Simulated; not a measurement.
# O3V2La, PBEsol: a self-consistent calculation at fixed positions

Program: an electronic-structure code (development build), plane waves with its own PAW datasets. The cell is a known structure type with other elements put in, at an estimated volume. It was generated, and needn't be a real material.

## Input

Lengths are in Å, energies in eV and positions fractional. Keys for the starting density, mixing and convergence are left out.

```yaml
crystal:
  lattice:
    - [3.93803691, 0.0, 0.0]
    - [1.96901896, -5.79135786, 0.0]
    - [0.0, 0.0, -3.4985857]
  atoms:
    - { symbol: O, position: [0.5, 0.0, 0.0] }
    - { symbol: V, position: [0.3342, 0.3316, 0.0], spin: 2, spin_axis: [0.44721, 0.0, -0.89443] }
    - { symbol: V, position: [0.6658, 0.6684, 0.0], spin: 2, spin_axis: [0.44721, 0.0, 0.89443] }
    - { symbol: O, position: [0.1699, 0.6602, 0.0] }
    - { symbol: O, position: [0.8301, 0.3398, 0.0] }
    - { symbol: La, position: [0.0, 0.0, 0.5] }
kpoints:
  mp_grid: { grid: [5, 3, 5], shift: [0.0, 0.5, 0.0] }
magnetization:
  noncollinear: true
  spin_orbit: false
scf:
  occupations: { method: fermi_dirac, width: 0.0971 }
hamiltonian:
  pseudopotentials: { kind: paw }
  xc: pbesol
basis:
  ecutwfc: 420
```

## Result

- Free energy: -13619.7842 eV per cell, -2269.9640 eV per atom (its zero depends on the PAW datasets)
- Energy extrapolated to zero smearing: -13619.7054 eV per cell
- Valence electrons: 55
- k-points at the start of the run: 24
- Spin: spinor wavefunctions
- Total spin moment of the cell: about (2.3, 0.0, 0.0) μB

Electrons near each atom are the smooth valence density's integral over a sphere (radii in Å: O 0.95, V 1.40, La 1.40). The spheres may overlap, only waves up to 11 Å⁻¹ are summed, and the values aren't ionic charges. The spin moments are the program's own, under a smooth weight round each atom that overlaps its neighbours', so an atom can show some of a neighbour's spin and they needn't add up to the total.

| Atom | Electrons | Spin moment (x, y, z), μB |
|---|---|---|
| O 1 | 5.74 | 0.12, 0.00, 0.00 |
| V 2 | 13.00 | 0.94, 0.00, 0.01 |
| V 3 | 13.00 | 0.94, 0.00, -0.01 |
| O 4 | 5.76 | 0.17, 0.00, 0.00 |
| O 5 | 5.76 | 0.17, 0.00, 0.00 |
| La 6 | 8.30 | 0.03, 0.00, 0.00 |

Long-wave Fourier components of the smooth valence density, as its integral over the cell times exp(-iG·r), in electrons:

| h k l | d, Å | Re | Im |
|---|---|---|---|
| 0 1 0 | 5.791 | -3.40 | 0.00 |
| 1 0 0 | 3.728 | -4.37 | 0.00 |
| 1 1 0 | 3.728 | -4.37 | 0.00 |
| 0 0 1 | 3.499 | 27.5 | 0.00 |
| 0 1 1 | 2.995 | -12.4 | 0.00 |
| 0 1 -1 | 2.995 | -12.4 | 0.00 |
| 0 2 0 | 2.896 | -4.21 | 0.00 |
| 1 -1 0 | 2.757 | 6.60 | 0.00 |
| 1 2 0 | 2.757 | 6.60 | 0.00 |
| 1 0 1 | 2.551 | -10.4 | 0.00 |
| 1 0 -1 | 2.551 | -10.4 | 0.00 |
| 1 1 1 | 2.551 | -10.4 | 0.00 |
| 1 1 -1 | 2.551 | -10.4 | 0.00 |
| 0 2 1 | 2.231 | -8.22 | 0.00 |

A later search on this cell and these settings reached a state 10 meV per atom lower, so the state above isn't the ground state.
